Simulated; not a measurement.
# Cd4Mg4, a composed functional: a self-consistent calculation at fixed positions

Program: an electronic-structure code (development build), plane waves with its own PAW datasets. The cell is disordered. It was generated, and needn't be a real material.

## Input

Lengths are in Å, energies in eV and positions fractional. Keys for the starting density, mixing and convergence are left out.

```yaml
crystal:
  lattice:
    - [6.750559, -0.398165, -0.244573]
    - [-0.281315, 6.034918, 0.414726]
    - [-0.869378, 0.077677, 4.516567]
  atoms:
    - { symbol: Cd, position: [0.761218, 0.23959, 0.255181] }
    - { symbol: Cd, position: [0.911589, 0.769246, 0.613974] }
    - { symbol: Cd, position: [0.511181, 0.427241, 0.566348] }
    - { symbol: Cd, position: [0.154485, 0.126478, 0.390977] }
    - { symbol: Mg, position: [0.624988, 0.677199, 0.076782] }
    - { symbol: Mg, position: [0.511373, 0.900536, 0.522502] }
    - { symbol: Mg, position: [0.012755, 0.336511, 0.825378] }
    - { symbol: Mg, position: [0.371155, 0.099616, 0.961578] }
kpoints:
  mp_grid: { grid: [3, 3, 4], shift: [0.0, 0.5, 0.5] }
magnetization:
  spin_polarized: false
scf:
  occupations: { method: methfessel_paxton, width: 0.0363 }
  lower_state_search: "off"
hamiltonian:
  pseudopotentials: { kind: paw }
  xc: { exchange: r2scan, correlation: pbe }
basis:
  ecutwfc: 500
```

## Result

- Free energy: -40774.6562 eV per cell, -5096.8320 eV per atom (its zero depends on the PAW datasets)
- Energy extrapolated to zero smearing: -40774.6560 eV per cell
- Valence electrons: 120
- k-points at the start of the run: 18
- Spin: not polarised

Electrons near each atom are the smooth valence density's integral over a sphere (radii in Å: Cd 1.40, Mg 1.40). The spheres may overlap, only waves up to 11 Å⁻¹ are summed, and the values aren't ionic charges.

| Atom | Electrons |
|---|---|
| Cd 1 | 18.88 |
| Cd 2 | 18.75 |
| Cd 3 | 18.84 |
| Cd 4 | 18.96 |
| Mg 5 | 8.98 |
| Mg 6 | 9.08 |
| Mg 7 | 8.92 |
| Mg 8 | 9.11 |

Long-wave Fourier components of the smooth valence density, as its integral over the cell times exp(-iG·r), in electrons:

| h k l | d, Å | Re | Im |
|---|---|---|---|
| 1 0 0 | 6.567 | -3.85 | 13.7 |
| 0 1 0 | 6.005 | 5.75 | -20.4 |
| 1 -1 0 | 4.643 | 21.3 | -14.8 |
| 0 0 1 | 4.471 | -29.9 | -2.79 |
| 1 1 0 | 4.247 | -1.05 | -15.3 |
| 1 0 -1 | 4.137 | -7.61 | -2.04 |
| 0 1 1 | 3.715 | -21.8 | -13.8 |
| 1 -1 -1 | 3.619 | -27.6 | 1.24 |
| 0 1 -1 | 3.470 | 17.0 | 9.13 |
| 1 0 1 | 3.371 | 4.24 | 3.48 |
| 2 0 0 | 3.283 | 15.4 | -2.85 |
| 1 1 -1 | 3.228 | 5.80 | 6.16 |
| 0 2 0 | 3.003 | -21.6 | -0.80 |
| 2 -1 0 | 2.996 | -4.05 | -12.1 |

This state isn't known to be the ground state.
